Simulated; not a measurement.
# Ge2Zr2S2, PBE: a self-consistent calculation at fixed positions

Program: an electronic-structure code (development build), plane waves with its own PAW datasets. The cell is a known structure type with other elements put in, at an estimated volume. It was generated, and needn't be a real material.

## Input

Lengths are in Å, energies in eV and positions fractional. Keys for the starting density, mixing and convergence are left out.

```yaml
crystal:
  lattice:
    - [3.521571, 0.0, 0.0]
    - [0.0, 3.521571, 0.0]
    - [0.0, 0.0, 7.745504]
  atoms:
    - { symbol: Ge, position: [0.0, 0.0, 0.0] }
    - { symbol: Ge, position: [0.5, 0.5, 0.0] }
    - { symbol: Zr, position: [0.0, 0.5, 0.275] }
    - { symbol: Zr, position: [0.5, 0.0, 0.725] }
    - { symbol: S, position: [0.0, 0.5, 0.617] }
    - { symbol: S, position: [0.5, 0.0, 0.383] }
kpoints:
  mp_grid: { grid: [5, 5, 3], shift: [0.0, 0.0, 0.0] }
magnetization:
  spin_polarized: false
scf:
  occupations: { method: fermi_dirac, width: 0.0118 }
  lower_state_search: "off"
hamiltonian:
  pseudopotentials: { kind: paw }
  xc: pbe
basis:
  ecutwfc: 420
```

## Result

- Free energy: -18768.0654 eV per cell, -3128.0109 eV per atom (its zero depends on the PAW datasets)
- Energy extrapolated to zero smearing: -18768.0649 eV per cell
- Valence electrons: 64
- k-points at the start of the run: 12
- Spin: not polarised

Electrons near each atom are the smooth valence density's integral over a sphere (radii in Å: Ge 1.40, Zr 1.40, S 1.32). The spheres may overlap, only waves up to 11 Å⁻¹ are summed, and the values aren't ionic charges.

| Atom | Electrons |
|---|---|
| Ge 1 | 13.51 |
| Ge 2 | 13.51 |
| Zr 3 | 10.20 |
| Zr 4 | 10.20 |
| S 5 | 5.57 |
| S 6 | 5.57 |

Long-wave Fourier components of the smooth valence density, as its integral over the cell times exp(-iG·r), in electrons:

| h k l | d, Å | Re | Im |
|---|---|---|---|
| 0 0 1 | 7.745 | 15.0 | 0.00 |
| 0 0 2 | 3.873 | 8.23 | 0.00 |
| 0 1 1 | 3.206 | 0.00 | 8.69 |
| 0 1 -1 | 3.206 | 0.00 | -8.69 |
| 1 0 1 | 3.206 | 0.00 | -8.69 |
| 1 0 -1 | 3.206 | 0.00 | 8.69 |
| 0 1 2 | 2.606 | 0.00 | 1.00 |
| 0 1 -2 | 2.606 | 0.00 | -1.00 |
| 1 0 2 | 2.606 | 0.00 | -1.00 |
| 1 0 -2 | 2.606 | 0.00 | 1.00 |
| 0 0 3 | 2.582 | 24.1 | 0.00 |
| 1 1 0 | 2.490 | 4.43 | 0.00 |
| 1 -1 0 | 2.490 | 4.43 | 0.00 |
| 1 1 1 | 2.371 | 20.4 | 0.00 |

This state isn't known to be the ground state.
